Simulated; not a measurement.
# Ta4Se8Ga, PBE: a self-consistent calculation at fixed positions

Program: an electronic-structure code (development build), plane waves with its own PAW datasets. The cell is disordered. It was generated, and needn't be a real material.

## Input

Lengths are in Å, energies in eV and positions fractional. Keys for the starting density, mixing and convergence are left out.

```yaml
crystal:
  lattice:
    - [6.55744, 0.181934, 0.51238]
    - [0.38593, 6.82221, 0.232372]
    - [0.665669, 0.625058, 6.157865]
  atoms:
    - { symbol: Ta, position: [0.867529, 0.266278, 0.235977] }
    - { symbol: Ta, position: [0.645524, 0.942999, 0.598799] }
    - { symbol: Ta, position: [0.540428, 0.619135, 0.340636] }
    - { symbol: Ta, position: [0.82849, 0.305006, 0.741319] }
    - { symbol: Se, position: [0.265079, 0.365391, 0.683487] }
    - { symbol: Se, position: [0.123761, 0.918729, 0.31282] }
    - { symbol: Se, position: [0.422099, 0.229982, 0.323161] }
    - { symbol: Se, position: [0.901906, 0.777874, 0.049861] }
    - { symbol: Se, position: [0.142704, 0.55317, 0.267337] }
    - { symbol: Se, position: [0.326269, 0.663013, 0.866876] }
    - { symbol: Se, position: [0.559957, 0.986025, 0.054095] }
    - { symbol: Se, position: [0.19934, 0.998916, 0.680205] }
    - { symbol: Ga, position: [0.009898, 0.679313, 0.659755] }
kpoints:
  mp_grid: { grid: [3, 3, 3], shift: [0.0, 0.5, 0.5] }
magnetization:
  spin_polarized: false
scf:
  occupations: { method: fermi_dirac }
  lower_state_search: "off"
hamiltonian:
  pseudopotentials: { kind: paw }
  xc: pbe
basis:
  ecutwfc: 420
```

## Result

- Free energy: -87253.8179 eV per cell, -6711.8321 eV per atom (its zero depends on the PAW datasets)
- Energy extrapolated to zero smearing: -87253.6446 eV per cell
- Valence electrons: 193
- k-points at the start of the run: 14
- Spin: not polarised

Electrons near each atom are the smooth valence density's integral over a sphere (radii in Å: Ta 1.40, Se 1.40, Ga 1.40). The spheres may overlap, only waves up to 11 Å⁻¹ are summed, and the values aren't ionic charges.

| Atom | Electrons |
|---|---|
| Ta 1 | 10.84 |
| Ta 2 | 10.85 |
| Ta 3 | 10.84 |
| Ta 4 | 10.79 |
| Se 5 | 15.13 |
| Se 6 | 15.13 |
| Se 7 | 15.14 |
| Se 8 | 15.07 |
| Se 9 | 15.24 |
| Se 10 | 15.07 |
| Se 11 | 15.06 |
| Se 12 | 15.14 |
| Ga 13 | 12.25 |

Long-wave Fourier components of the smooth valence density, as its integral over the cell times exp(-iG·r), in electrons:

| h k l | d, Å | Re | Im |
|---|---|---|---|
| 0 1 0 | 6.757 | 7.46 | 15.4 |
| 1 0 0 | 6.452 | 8.47 | -27.1 |
| 0 0 1 | 6.067 | -9.05 | -5.74 |
| 1 0 1 | 4.870 | 6.93 | 19.5 |
| 0 1 1 | 4.828 | 1.47 | 15.3 |
| 1 1 0 | 4.818 | -3.65 | 26.9 |
| 1 -1 0 | 4.528 | -13.8 | -4.15 |
| 1 1 1 | 4.262 | 6.09 | 5.33 |
| 0 1 -1 | 4.255 | 5.11 | 17.3 |
| 1 0 -1 | 4.075 | -10.7 | 11.0 |
| 1 -1 1 | 3.699 | -22.8 | 10.5 |
| 1 -1 -1 | 3.562 | -3.57 | 12.4 |
| 1 1 -1 | 3.421 | -9.27 | 6.50 |
| 0 2 0 | 3.378 | -3.48 | 3.37 |

This state isn't known to be the ground state.
